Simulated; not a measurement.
# VF6Cs2Tl, PBE: a self-consistent calculation at fixed positions

Program: an electronic-structure code (development build), plane waves with its own PAW datasets. The cell is disordered. It was generated, and needn't be a real material.

## Input

Lengths are in Å, energies in eV and positions fractional. Keys for the starting density, mixing and convergence are left out.

```yaml
crystal:
  lattice:
    - [5.275714, -0.679264, -0.417499]
    - [0.398579, 4.996933, 1.119039]
    - [1.601062, 0.081356, 7.641718]
  atoms:
    - { symbol: V, position: [0.362817, 0.570055, 0.678922] }
    - { symbol: F, position: [0.81591, 0.603542, 0.775749] }
    - { symbol: F, position: [0.104886, 0.309376, 0.235888] }
    - { symbol: F, position: [0.594274, 0.354154, 0.883916] }
    - { symbol: F, position: [0.44486, 0.857767, 0.391892] }
    - { symbol: F, position: [0.183737, 0.148206, 0.834151] }
    - { symbol: F, position: [0.402293, 0.039388, 0.681064] }
    - { symbol: Cs, position: [0.512338, 0.804559, 0.028203] }
    - { symbol: Cs, position: [0.933682, 0.726532, 0.404712] }
    - { symbol: Tl, position: [0.426752, 0.285841, 0.40154] }
kpoints:
  mp_grid: { grid: [4, 4, 3], shift: [0.5, 0.0, 0.0] }
magnetization:
  spin_polarized: false
scf:
  occupations: { method: fermi_dirac }
  lower_state_search: "off"
hamiltonian:
  pseudopotentials: { kind: paw }
  xc: pbe
basis:
  ecutwfc: 420
```

## Result

- Free energy: -30543.8775 eV per cell, -3054.3878 eV per atom (its zero depends on the PAW datasets)
- Energy extrapolated to zero smearing: -30543.6867 eV per cell
- Valence electrons: 86
- k-points at the start of the run: 24
- Spin: not polarised

Electrons near each atom are the smooth valence density's integral over a sphere (radii in Å: V 1.40, F 0.96, Cs 1.40, Tl 1.40). The spheres may overlap, only waves up to 11 Å⁻¹ are summed, and the values aren't ionic charges.

| Atom | Electrons |
|---|---|
| V 1 | 11.48 |
| F 2 | 6.62 |
| F 3 | 6.65 |
| F 4 | 6.64 |
| F 5 | 6.71 |
| F 6 | 6.62 |
| F 7 | 6.68 |
| Cs 8 | 6.73 |
| Cs 9 | 6.74 |
| Tl 10 | 11.35 |

Long-wave Fourier components of the smooth valence density, as its integral over the cell times exp(-iG·r), in electrons:

| h k l | d, Å | Re | Im |
|---|---|---|---|
| 0 0 1 | 7.502 | -11.1 | 10.8 |
| 1 0 0 | 5.269 | -23.0 | -16.1 |
| 0 1 0 | 4.963 | -8.03 | -3.19 |
| 0 1 1 | 4.717 | -2.17 | -8.96 |
| 1 0 1 | 4.639 | 6.39 | 1.32 |
| 1 0 -1 | 4.045 | 5.45 | 15.7 |
| 1 -1 0 | 3.803 | 8.35 | -6.12 |
| 0 0 2 | 3.751 | -14.1 | 16.6 |
| 0 1 -1 | 3.732 | 2.80 | 1.53 |
| 1 -1 -1 | 3.517 | -7.41 | -1.11 |
| 1 1 1 | 3.511 | 6.83 | -3.72 |
| 1 1 0 | 3.449 | -12.1 | -5.62 |
| 0 1 2 | 3.433 | 15.9 | 6.83 |
| 1 0 2 | 3.289 | -12.2 | 4.84 |

This state isn't known to be the ground state.
